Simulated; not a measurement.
# La2O2Sn, r2SCAN: a self-consistent calculation at fixed positions

Program: an electronic-structure code (development build), plane waves with its own PAW datasets. The cell is a known structure type with other elements put in, at an estimated volume. It was generated, and needn't be a real material.

## Input

Lengths are in Å, energies in eV and positions fractional. Keys for the starting density, mixing and convergence are left out.

```yaml
crystal:
  lattice:
    - [0.0, 4.047763, 0.0]
    - [4.047763, 0.0, 0.0]
    - [2.023882, 2.023882, -6.415628]
  atoms:
    - { symbol: La, position: [0.34094, 0.34094, 0.31812] }
    - { symbol: La, position: [0.65906, 0.65906, 0.68188] }
    - { symbol: O, position: [0.25, 0.75, 0.5] }
    - { symbol: O, position: [0.75, 0.25, 0.5] }
    - { symbol: Sn, position: [0.0, 0.0, 0.0] }
kpoints:
  mp_grid: { grid: [5, 5, 3], shift: [0.0, 0.0, 0.5] }
magnetization:
  spin_polarized: false
scf:
  occupations: { method: fermi_dirac, width: 0.0117 }
  lower_state_search: "off"
hamiltonian:
  pseudopotentials: { kind: paw }
  xc: r2scan
basis:
  ecutwfc: 500
```

## Result

- Free energy: -19712.9964 eV per cell, -3942.5993 eV per atom (its zero depends on the PAW datasets)
- Energy extrapolated to zero smearing: -19712.9948 eV per cell
- Valence electrons: 48
- k-points at the start of the run: 24
- Spin: not polarised

Electrons near each atom are the smooth valence density's integral over a sphere (radii in Å: La 1.40, O 0.95, Sn 1.40). The spheres may overlap, only waves up to 11 Å⁻¹ are summed, and the values aren't ionic charges.

| Atom | Electrons |
|---|---|
| La 1 | 8.33 |
| La 2 | 8.33 |
| O 3 | 5.77 |
| O 4 | 5.77 |
| Sn 5 | 12.26 |

Long-wave Fourier components of the smooth valence density, as its integral over the cell times exp(-iG·r), in electrons:

| h k l | d, Å | Re | Im |
|---|---|---|---|
| 0 0 1 | 6.416 | -6.31 | 0.00 |
| 0 1 0 | 3.860 | 3.73 | 0.00 |
| 0 1 1 | 3.860 | 3.73 | 0.00 |
| 1 0 0 | 3.860 | 3.73 | 0.00 |
| 1 0 1 | 3.860 | 3.73 | 0.00 |
| 0 0 2 | 3.208 | 12.2 | 0.00 |
| 0 1 2 | 2.940 | 15.7 | 0.00 |
| 0 1 -1 | 2.940 | 15.7 | 0.00 |
| 1 0 2 | 2.940 | 15.7 | 0.00 |
| 1 0 -1 | 2.940 | 15.7 | 0.00 |
| 1 1 1 | 2.862 | 6.34 | 0.00 |
| 1 -1 0 | 2.862 | 6.33 | 0.00 |
| 1 1 0 | 2.614 | 12.8 | 0.00 |
| 1 -1 1 | 2.614 | 12.8 | 0.00 |

This state isn't known to be the ground state.
